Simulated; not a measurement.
# La4Bi4, r2SCAN: a self-consistent calculation at fixed positions

Program: an electronic-structure code (development build), plane waves with its own PAW datasets. The cell is a known structure type with other elements put in, at an estimated volume, with no exact symmetry. It was generated, and needn't be a real material.

## Input

Lengths are in Å, energies in eV and positions fractional. Keys for the starting density, mixing and convergence are left out.

```yaml
crystal:
  lattice:
    - [-3.34403284, 0.04001828, 3.28208334]
    - [3.33544983, -6.61759086, 3.19346477]
    - [3.61750495, 6.97968154, 3.63559101]
  atoms:
    - { symbol: La, position: [0.035412, 0.982755, 0.971062] }
    - { symbol: La, position: [0.961795, 0.494022, 0.513109] }
    - { symbol: La, position: [0.492934, 0.011494, 0.497022] }
    - { symbol: La, position: [0.537888, 0.49499, 0.991958] }
    - { symbol: Bi, position: [0.004635, 0.219537, 0.742701] }
    - { symbol: Bi, position: [0.017933, 0.719041, 0.243317] }
    - { symbol: Bi, position: [0.516067, 0.213944, 0.248074] }
    - { symbol: Bi, position: [0.55583, 0.735364, 0.74014] }
kpoints:
  mp_grid: { grid: [4, 3, 3], shift: [0.0, 0.0, 0.0] }
magnetization:
  spin_polarized: false
scf:
  occupations: { method: fermi_dirac, width: 0.0553 }
  lower_state_search: "off"
hamiltonian:
  pseudopotentials: { kind: paw }
  xc: r2scan
basis:
  ecutwfc: 500
```

## Result

- Free energy: -74712.3986 eV per cell, -9339.0498 eV per atom (its zero depends on the PAW datasets)
- Energy extrapolated to zero smearing: -74712.3971 eV per cell
- Valence electrons: 104
- k-points at the start of the run: 19
- Spin: not polarised

Electrons near each atom are the smooth valence density's integral over a sphere (radii in Å: La 1.40, Bi 1.40). The spheres may overlap, only waves up to 11 Å⁻¹ are summed, and the values aren't ionic charges.

| Atom | Electrons |
|---|---|
| La 1 | 8.11 |
| La 2 | 8.12 |
| La 3 | 8.13 |
| La 4 | 8.09 |
| Bi 5 | 13.09 |
| Bi 6 | 13.00 |
| Bi 7 | 13.02 |
| Bi 8 | 13.10 |

Long-wave Fourier components of the smooth valence density, as its integral over the cell times exp(-iG·r), in electrons:

| h k l | d, Å | Re | Im |
|---|---|---|---|
| 0 0 1 | 8.200 | -0.88 | 2.64 |
| 0 1 0 | 7.637 | 1.69 | -0.02 |
| 0 1 -1 | 6.784 | -0.07 | 0.65 |
| 0 1 1 | 4.862 | -0.45 | 2.45 |
| 1 0 0 | 4.684 | 0.51 | 4.91 |
| 0 1 -2 | 4.223 | -2.48 | -3.29 |
| 0 0 2 | 4.100 | -18.5 | -1.43 |
| 1 0 -1 | 4.077 | 3.96 | -3.32 |
| 1 0 1 | 4.058 | -2.79 | 0.74 |
| 1 -1 0 | 4.039 | -0.14 | -5.61 |
| 0 2 -1 | 3.988 | 3.37 | 1.29 |
| 1 1 0 | 3.949 | -3.06 | -2.96 |
| 1 -1 1 | 3.887 | -16.4 | 10.7 |
| 1 1 -1 | 3.823 | -17.9 | -0.88 |

This state isn't known to be the ground state.
